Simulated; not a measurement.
# Ti2Na2F2, LDA with spin-orbit coupling: a self-consistent calculation at fixed positions

Program: an electronic-structure code (development build), plane waves with its own PAW datasets. The cell is a known structure type with other elements put in, at an estimated volume. It was generated, and needn't be a real material.

## Input

Lengths are in Å, energies in eV and positions fractional. Keys for the starting density, mixing and convergence are left out.

```yaml
crystal:
  lattice:
    - [1.55603032, 2.69511996, 0.0]
    - [-1.55603032, 2.69511996, 0.0]
    - [0.0, 0.0, 10.17722349]
  atoms:
    - { symbol: Ti, position: [0.0, 0.0, 4.0e-05], spin: 1, spin_axis: [0.0, 0.0, 1.0] }
    - { symbol: Ti, position: [0.0, 0.0, 0.50004], spin: -1, spin_axis: [0.0, 0.0, 1.0] }
    - { symbol: Na, position: [0.3333, 0.3334, 0.2466] }
    - { symbol: Na, position: [0.6666, 0.6667, 0.7466] }
    - { symbol: F, position: [0.6667, 0.6666, 0.098] }
    - { symbol: F, position: [0.3334, 0.3333, 0.598] }
kpoints:
  mp_grid: { grid: [7, 7, 2], shift: [0.0, 0.0, 0.0] }
magnetization:
  noncollinear: true
  spin_orbit: true
scf:
  occupations: { method: fermi_dirac, width: 0.0406 }
hamiltonian:
  pseudopotentials: { kind: paw_fr }
  xc: lda
basis:
  ecutwfc: 420
```

## Result

- Free energy: -9421.7873 eV per cell, -1570.2979 eV per atom (its zero depends on the PAW datasets)
- Energy extrapolated to zero smearing: -9421.7751 eV per cell
- Valence electrons: 56
- k-points at the start of the run: 56
- Spin: spinor wavefunctions, with every site's spin moment under 0.01 μB

Electrons near each atom are the smooth valence density's integral over a sphere (radii in Å: Ti 1.40, Na 1.40, F 0.96). The spheres may overlap, only waves up to 11 Å⁻¹ are summed, and the values aren't ionic charges.

| Atom | Electrons |
|---|---|
| Ti 1 | 11.09 |
| Ti 2 | 11.09 |
| Na 3 | 8.52 |
| Na 4 | 8.52 |
| F 5 | 6.77 |
| F 6 | 6.77 |

Long-wave Fourier components of the smooth valence density, as its integral over the cell times exp(-iG·r), in electrons:

| h k l | d, Å | Re | Im |
|---|---|---|---|
| 0 0 2 | 5.089 | 8.30 | -12.3 |
| 0 1 0 | 2.695 | 1.72 | 0.00 |
| 1 0 0 | 2.695 | 1.72 | 0.00 |
| 1 1 0 | 2.695 | 1.73 | 0.00 |
| 0 1 1 | 2.605 | -5.77 | 6.61 |
| 0 1 -1 | 2.605 | 5.77 | 6.60 |
| 1 0 1 | 2.605 | -5.77 | 6.60 |
| 1 0 -1 | 2.605 | 5.77 | 6.61 |
| 1 1 1 | 2.605 | 5.77 | -6.61 |
| 1 1 -1 | 2.605 | -5.77 | -6.61 |
| 0 0 4 | 2.544 | 17.4 | -5.07 |
| 0 1 2 | 2.382 | 16.2 | 4.54 |
| 0 1 -2 | 2.382 | 16.3 | -4.54 |
| 1 0 2 | 2.382 | 16.3 | 4.54 |

This state isn't known to be the ground state.
